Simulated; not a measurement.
# F2Nd2Zn2Ce6, PBE: a self-consistent calculation at fixed positions

Program: an electronic-structure code (development build), plane waves with its own PAW datasets. The cell is disordered. It was generated, and needn't be a real material.

## Input

Lengths are in Å, energies in eV and positions fractional. Keys for the starting density, mixing and convergence are left out.

```yaml
crystal:
  lattice:
    - [6.845248, -0.302373, 0.539987]
    - [-0.609345, 7.292758, -0.172313]
    - [-0.059692, 1.619706, 7.784376]
  atoms:
    - { symbol: F, position: [0.197287, 0.258631, 0.80932] }
    - { symbol: F, position: [0.255495, 0.978475, 0.573443] }
    - { symbol: Nd, position: [0.481012, 0.744143, 0.468548] }
    - { symbol: Nd, position: [0.155142, 0.304705, 0.156332] }
    - { symbol: Zn, position: [0.827756, 0.017463, 0.320748] }
    - { symbol: Zn, position: [0.775533, 0.16303, 0.025124] }
    - { symbol: Ce, position: [0.613548, 0.352777, 0.308379] }
    - { symbol: Ce, position: [0.320897, 0.943388, 0.960265] }
    - { symbol: Ce, position: [0.755745, 0.066959, 0.679049] }
    - { symbol: Ce, position: [0.549458, 0.454165, 0.847704] }
    - { symbol: Ce, position: [0.02012, 0.682216, 0.322436] }
    - { symbol: Ce, position: [0.065021, 0.590258, 0.770063] }
kpoints:
  mp_grid: { grid: [3, 3, 3], shift: [0.5, 0.5, 0.0] }
magnetization:
  spin_polarized: false
scf:
  occupations: { method: fermi_dirac }
  lower_state_search: "off"
hamiltonian:
  pseudopotentials: { kind: paw }
  xc: pbe
basis:
  ecutwfc: 420
```

## Result

- Free energy: -62364.7192 eV per cell, -5197.0599 eV per atom (its zero depends on the PAW datasets)
- Energy extrapolated to zero smearing: -62363.2806 eV per cell
- Valence electrons: 138
- k-points at the start of the run: 14
- Spin: not polarised

Electrons near each atom are the smooth valence density's integral over a sphere (radii in Å: F 0.96, Nd 1.40, Zn 1.40, Ce 1.40). The spheres may overlap, only waves up to 11 Å⁻¹ are summed, and the values aren't ionic charges.

| Atom | Electrons |
|---|---|
| F 1 | 6.64 |
| F 2 | 6.60 |
| Nd 3 | 11.54 |
| Nd 4 | 11.57 |
| Zn 5 | 11.40 |
| Zn 6 | 11.28 |
| Ce 7 | 9.36 |
| Ce 8 | 9.28 |
| Ce 9 | 9.30 |
| Ce 10 | 9.34 |
| Ce 11 | 9.36 |
| Ce 12 | 9.33 |

Long-wave Fourier components of the smooth valence density, as its integral over the cell times exp(-iG·r), in electrons:

| h k l | d, Å | Re | Im |
|---|---|---|---|
| 0 0 1 | 7.792 | 2.00 | -3.86 |
| 0 1 0 | 7.127 | 9.06 | -12.8 |
| 1 0 0 | 6.791 | 1.94 | 1.88 |
| 0 1 1 | 5.841 | -7.27 | -27.2 |
| 1 0 1 | 5.352 | 16.1 | -12.4 |
| 1 -1 0 | 5.307 | -9.64 | 11.9 |
| 1 0 -1 | 4.915 | -5.71 | 2.08 |
| 0 1 -1 | 4.822 | -2.14 | -22.1 |
| 1 1 0 | 4.601 | 13.1 | 6.53 |
| 1 -1 -1 | 4.547 | -6.97 | 2.51 |
| 1 1 1 | 4.319 | 4.08 | -4.45 |
| 1 -1 1 | 4.242 | 3.60 | -4.66 |
| 0 0 2 | 3.896 | -8.52 | 14.2 |
| 0 1 2 | 3.730 | 5.65 | -0.14 |

This state isn't known to be the ground state.
